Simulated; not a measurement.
# Ba3Si2Cr2, r2SCAN: a self-consistent calculation at fixed positions

Program: an electronic-structure code (development build), plane waves with its own PAW datasets. The cell is a known structure type with other elements put in, at an estimated volume. It was generated, and needn't be a real material.

## Input

Lengths are in Å, energies in eV and positions fractional. Keys for the starting density, mixing and convergence are left out.

```yaml
crystal:
  lattice:
    - [0.0, 0.0, 4.982085]
    - [4.122158, 0.0, 0.0]
    - [2.061079, 9.594509, -2.491043]
  atoms:
    - { symbol: Ba, position: [0.0, 0.5, 0.0] }
    - { symbol: Si, position: [0.3665, 0.6335, 0.733] }
    - { symbol: Si, position: [0.6335, 0.3665, 0.267] }
    - { symbol: Cr, position: [0.4357, 0.0643, 0.8714] }
    - { symbol: Cr, position: [0.5643, 0.9357, 0.1286] }
    - { symbol: Ba, position: [0.185, 0.815, 0.37] }
    - { symbol: Ba, position: [0.815, 0.185, 0.63] }
kpoints:
  mp_grid: { grid: [4, 5, 2], shift: [0.5, 0.0, 0.5] }
magnetization:
  spin_polarized: false
scf:
  occupations: { method: fermi_dirac }
  lower_state_search: "off"
hamiltonian:
  pseudopotentials: { kind: paw }
  xc: r2scan
basis:
  ecutwfc: 500
```

## Result

- Free energy: -25934.3119 eV per cell, -3704.9017 eV per atom (its zero depends on the PAW datasets)
- Energy extrapolated to zero smearing: -25934.1592 eV per cell
- Valence electrons: 66
- k-points at the start of the run: 20
- Spin: not polarised

Electrons near each atom are the smooth valence density's integral over a sphere (radii in Å: Ba 1.40, Si 1.40, Cr 1.40). The spheres may overlap, only waves up to 11 Å⁻¹ are summed, and the values aren't ionic charges.

| Atom | Electrons |
|---|---|
| Ba 1 | 7.41 |
| Si 2 | 3.35 |
| Si 3 | 3.35 |
| Cr 4 | 13.28 |
| Cr 5 | 13.28 |
| Ba 6 | 7.41 |
| Ba 7 | 7.41 |

Long-wave Fourier components of the smooth valence density, as its integral over the cell times exp(-iG·r), in electrons:

| h k l | d, Å | Re | Im |
|---|---|---|---|
| 0 0 1 | 9.595 | 14.6 | 0.00 |
| 1 0 0 | 4.822 | -13.9 | 0.00 |
| 1 0 -1 | 4.822 | -13.9 | 0.00 |
| 0 0 2 | 4.797 | -0.70 | 0.00 |
| 0 1 0 | 4.030 | 16.5 | 0.00 |
| 0 1 1 | 4.030 | 16.5 | 0.00 |
| 1 0 1 | 3.930 | -8.76 | 0.00 |
| 1 0 -2 | 3.930 | -8.76 | 0.00 |
| 0 1 2 | 3.465 | -2.58 | 0.00 |
| 0 1 -1 | 3.465 | -2.58 | 0.00 |
| 0 0 3 | 3.198 | -3.96 | 0.00 |
| 1 1 0 | 3.176 | -13.0 | 0.00 |
| 1 -1 -1 | 3.176 | -13.0 | 0.00 |
| 1 0 2 | 3.040 | 18.9 | 0.00 |

This state isn't known to be the ground state.
